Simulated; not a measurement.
# In2Te4K2, a composed functional: a self-consistent calculation at fixed positions

Program: an electronic-structure code (development build), plane waves with its own PAW datasets. The cell is strained, with displaced atoms. It was generated, and needn't be a real material.

## Input

Lengths are in Å, energies in eV and positions fractional. Keys for the starting density, mixing and convergence are left out.

```yaml
crystal:
  lattice:
    - [-4.277863, 4.293615, 3.737075]
    - [4.267387, -4.304415, 3.737449]
    - [4.276592, 4.303144, -3.749527]
  atoms:
    - { symbol: In, position: [0.756884, 0.312966, 0.501017] }
    - { symbol: In, position: [0.219422, 0.714667, 0.47275] }
    - { symbol: Te, position: [0.687313, 0.191047, 0.866195] }
    - { symbol: Te, position: [0.19214, 0.337382, 0.50238] }
    - { symbol: Te, position: [0.289175, 0.783892, 0.123892] }
    - { symbol: Te, position: [0.81788, 0.692163, 0.508497] }
    - { symbol: K, position: [0.209307, 0.248444, 0.975831] }
    - { symbol: K, position: [0.771948, 0.750782, 0.986152] }
kpoints:
  mp_grid: { grid: [3, 3, 3], shift: [0.5, 0.5, 0.5] }
magnetization:
  spin_polarized: false
scf:
  occupations: { method: fermi_dirac }
  lower_state_search: "off"
hamiltonian:
  pseudopotentials: { kind: paw }
  xc: { exchange: { rpw86: 0.6, b88: 0.4 }, correlation: lyp }
basis:
  ecutwfc: 420
```

## Result

- Free energy: -42431.3936 eV per cell, -5303.9242 eV per atom (its zero depends on the PAW datasets)
- Energy extrapolated to zero smearing: -42431.3909 eV per cell
- Valence electrons: 108
- k-points at the start of the run: 14
- Spin: not polarised

Electrons near each atom are the smooth valence density's integral over a sphere (radii in Å: In 1.40, Te 1.40, K 1.40). The spheres may overlap, only waves up to 11 Å⁻¹ are summed, and the values aren't ionic charges.

| Atom | Electrons |
|---|---|
| In 1 | 11.45 |
| In 2 | 11.46 |
| Te 3 | 14.10 |
| Te 4 | 14.17 |
| Te 5 | 14.12 |
| Te 6 | 14.25 |
| K 7 | 7.85 |
| K 8 | 7.84 |

Long-wave Fourier components of the smooth valence density, as the integral over the cell of the density times exp(-iG·r), in electrons:

| h k l | d, Å | Re | Im |
|---|---|---|---|
| 1 -1 0 | 6.061 | -16.2 | -1.36 |
| 0 0 1 | 6.059 | -15.5 | 1.52 |
| 0 1 -1 | 5.649 | 3.19 | -2.10 |
| 1 0 -1 | 5.633 | 4.59 | 0.41 |
| 1 0 0 | 5.633 | 7.24 | -0.62 |
| 0 1 0 | 5.618 | -10.5 | 2.26 |
| 1 -1 1 | 4.298 | -0.74 | 5.90 |
| 1 -1 -1 | 4.272 | -2.18 | -0.30 |
| 1 1 -1 | 3.737 | 15.7 | 2.92 |
| 0 1 -2 | 3.421 | -33.1 | 0.60 |
| 1 -2 1 | 3.418 | 22.5 | -0.73 |
| 2 -1 0 | 3.414 | 32.4 | 1.85 |
| 1 0 -2 | 3.410 | 28.0 | 0.34 |
| 1 0 1 | 3.410 | -28.1 | -1.51 |

This state isn't known to be the ground state.
